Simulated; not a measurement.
# Br6Gd2, PBE: a self-consistent calculation at fixed positions

Program: an electronic-structure code (development build), plane waves with its own PAW datasets. The cell is disordered. It was generated, and needn't be a real material.

## Input

Lengths are in Å, energies in eV and positions fractional. Keys for the starting density, mixing and convergence are left out.

```yaml
crystal:
  lattice:
    - [4.900726, -0.039052, 0.266541]
    - [-0.512551, 7.751525, 0.361677]
    - [-0.067092, -0.366456, 7.770123]
  atoms:
    - { symbol: Br, position: [0.671025, 0.409754, 0.505271] }
    - { symbol: Br, position: [0.166739, 0.51031, 0.715269] }
    - { symbol: Br, position: [0.615092, 0.779523, 0.389493] }
    - { symbol: Br, position: [0.15698, 0.532096, 0.26919] }
    - { symbol: Br, position: [0.634304, 0.858399, 0.829104] }
    - { symbol: Br, position: [0.132085, 0.971109, 0.034] }
    - { symbol: Gd, position: [0.652216, 0.318482, 0.011353] }
    - { symbol: Gd, position: [0.134439, 0.076977, 0.541495] }
kpoints:
  mp_grid: { grid: [4, 3, 3], shift: [0.0, 0.0, 0.0] }
magnetization:
  spin_polarized: false
scf:
  occupations: { method: fermi_dirac }
  lower_state_search: "off"
hamiltonian:
  pseudopotentials: { kind: paw }
  xc: pbe
basis:
  ecutwfc: 420
```

## Result

- Free energy: -35355.4744 eV per cell, -4419.4343 eV per atom (its zero depends on the PAW datasets)
- Energy extrapolated to zero smearing: -35354.4496 eV per cell
- Valence electrons: 78
- k-points at the start of the run: 19
- Spin: not polarised

Electrons near each atom are the smooth valence density's integral over a sphere (radii in Å: Br 1.40, Gd 1.40). The spheres may overlap, only waves up to 11 Å⁻¹ are summed, and the values aren't ionic charges.

| Atom | Electrons |
|---|---|
| Br 1 | 5.95 |
| Br 2 | 5.96 |
| Br 3 | 5.95 |
| Br 4 | 5.95 |
| Br 5 | 5.93 |
| Br 6 | 5.94 |
| Gd 7 | 15.58 |
| Gd 8 | 15.57 |

Long-wave Fourier components of the smooth valence density, as its integral over the cell times exp(-iG·r), in electrons:

| h k l | d, Å | Re | Im |
|---|---|---|---|
| 0 0 1 | 7.771 | -3.50 | 3.24 |
| 0 1 0 | 7.757 | 1.18 | -11.5 |
| 0 1 1 | 5.499 | -4.50 | -0.27 |
| 0 1 -1 | 5.481 | -7.63 | -9.85 |
| 1 0 0 | 4.891 | 0.44 | 0.16 |
| 1 -1 0 | 4.277 | 5.07 | -8.75 |
| 1 0 1 | 4.228 | -8.83 | 14.7 |
| 1 0 -1 | 4.056 | -11.6 | 11.9 |
| 1 1 0 | 4.010 | 11.3 | -9.56 |
| 0 0 2 | 3.885 | 21.8 | -3.31 |
| 0 2 0 | 3.878 | 7.77 | 8.04 |
| 1 -1 1 | 3.809 | -17.4 | -4.78 |
| 1 -1 -1 | 3.687 | -13.3 | -10.3 |
| 1 1 1 | 3.622 | 11.2 | 11.3 |

This state isn't known to be the ground state.
